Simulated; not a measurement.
# Rh3U, r2SCAN: a self-consistent calculation at fixed positions

Program: an electronic-structure code (development build), plane waves with its own PAW datasets. The cell matches entry 2310190 of the Crystallography Open Database, at 1.012 times its volume per atom.

## Input

Lengths are in Å, energies in eV and positions fractional. Keys for the starting density, mixing and convergence are left out.

```yaml
crystal:
  lattice:
    - [4.00361162, 0.0, 0.0]
    - [0.0, 4.00361162, 0.0]
    - [0.0, 0.0, 4.00361162]
  atoms:
    - { symbol: Rh, position: [0.0, 0.5, 0.5], spin: 1.0 }
    - { symbol: Rh, position: [0.5, 0.0, 0.5], spin: 1.0 }
    - { symbol: Rh, position: [0.5, 0.5, 0.0], spin: 1.0 }
    - { symbol: U, position: [0.0, 0.0, 0.0], spin: 2.0 }
kpoints:
  mp_grid: { grid: [5, 5, 5], shift: [0.5, 0.5, 0.5] }
magnetization:
  spin_polarized: true
scf:
  occupations: { method: fermi_dirac, width: 0.011 }
hamiltonian:
  pseudopotentials: { kind: paw }
  xc: r2scan
basis:
  ecutwfc: 500
```

## Result

- Free energy: -33347.6518 eV per cell, -8336.9130 eV per atom (its zero depends on the PAW datasets)
- Energy extrapolated to zero smearing: -33347.6514 eV per cell
- Valence electrons: 65
- k-points at the start of the run: 63 (the crystal's symmetry wasn't imposed)
- Spin: collinear
- Total spin moment of the cell: about 0.3 μB

Electrons near each atom are the smooth valence density's integral over a sphere (radii in Å: Rh 1.40, U 1.40). The spheres may overlap, only waves up to 11 Å⁻¹ are summed, and the values aren't ionic charges. The spin moments are the program's own, from other spheres that don't overlap.

| Atom | Electrons | Spin moment, μB |
|---|---|---|
| Rh 1 | 16.47 | -0.13 |
| Rh 2 | 16.47 | -0.13 |
| Rh 3 | 16.46 | -0.14 |
| U 4 | 11.11 | 0.62 |

Long-wave Fourier components of the smooth valence density, as the integral over the cell of the density times exp(-iG·r), in electrons:

| h k l | d, Å | Re | Im |
|---|---|---|---|
| 0 0 1 | 4.004 | -5.01 | 0.00 |
| 0 1 0 | 4.004 | -5.01 | 0.00 |
| 1 0 0 | 4.004 | -5.01 | 0.00 |
| 0 1 1 | 2.831 | -5.36 | 0.00 |
| 0 1 -1 | 2.831 | -5.36 | 0.00 |
| 1 0 1 | 2.831 | -5.36 | 0.00 |
| 1 0 -1 | 2.831 | -5.36 | 0.00 |
| 1 1 0 | 2.831 | -5.36 | 0.00 |
| 1 -1 0 | 2.831 | -5.36 | 0.00 |
| 1 1 1 | 2.312 | 27.4 | 0.00 |
| 1 1 -1 | 2.312 | 27.4 | 0.00 |
| 1 -1 1 | 2.312 | 27.4 | 0.00 |
| 1 -1 -1 | 2.312 | 27.4 | 0.00 |
| 0 0 2 | 2.002 | 21.8 | 0.00 |

This state isn't known to be the ground state. An open f shell has many self-consistent states, and a run often ends in a higher one.
